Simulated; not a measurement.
# PDy, PBE: a self-consistent calculation at fixed positions

Program: an electronic-structure code (development build), plane waves with its own PAW datasets. The cell is a known structure type with other elements put in, then strained and with its atoms displaced. It was generated, and needn't be a real material.

## Input

Lengths are in Å, energies in eV and positions fractional. Keys for the starting density, mixing and convergence are left out.

```yaml
crystal:
  lattice:
    - [3.637739, -0.031955, 0.035599]
    - [-0.031955, 3.615218, -0.026287]
    - [0.035599, -0.026287, 3.638269]
  atoms:
    - { symbol: P, position: [0.472595, 0.54964, 0.446237] }
    - { symbol: Dy, position: [0.962603, 0.882668, 0.018254] }
kpoints:
  mp_grid: { grid: [5, 5, 5], shift: [0.5, 0.0, 0.0] }
magnetization:
  spin_polarized: false
scf:
  occupations: { method: fermi_dirac }
  lower_state_search: "off"
hamiltonian:
  pseudopotentials: { kind: paw }
  xc: pbe
basis:
  ecutwfc: 420
```

## Result

- Free energy: -11359.3740 eV per cell, -5679.6870 eV per atom (its zero depends on the PAW datasets)
- Energy extrapolated to zero smearing: -11359.0069 eV per cell
- Valence electrons: 25
- k-points at the start of the run: 63
- Spin: not polarised

Electrons near each atom are the smooth valence density's integral over a sphere (radii in Å: P 1.39, Dy 1.40). The spheres may overlap, only waves up to 11 Å⁻¹ are summed, and the values aren't ionic charges.

| Atom | Electrons |
|---|---|
| P 1 | 4.45 |
| Dy 2 | 17.91 |

Long-wave Fourier components of the smooth valence density, as the integral over the cell of the density times exp(-iG·r), in electrons:

| h k l | d, Å | Re | Im |
|---|---|---|---|
| 0 0 1 | 3.638 | 11.7 | -2.55 |
| 1 0 0 | 3.637 | 11.3 | 2.88 |
| 0 1 0 | 3.615 | 8.06 | 10.5 |
| 1 0 1 | 2.597 | 12.3 | 1.94 |
| 1 -1 0 | 2.586 | 11.0 | -4.88 |
| 0 1 -1 | 2.582 | 8.35 | 7.77 |
| 1 0 -1 | 2.547 | 11.5 | 3.61 |
| 0 1 1 | 2.546 | 10.2 | 6.54 |
| 1 1 0 | 2.542 | 7.36 | 9.02 |
| 1 -1 1 | 2.132 | 7.46 | -5.75 |
| 1 1 1 | 2.087 | 5.66 | 6.89 |
| 1 -1 -1 | 2.084 | 8.15 | -3.53 |
| 1 1 -1 | 2.080 | 4.06 | 8.29 |
| 0 0 2 | 1.819 | 7.43 | -1.71 |

This state isn't known to be the ground state. Spin polarisation was switched off, and a magnetic state may lie much lower.
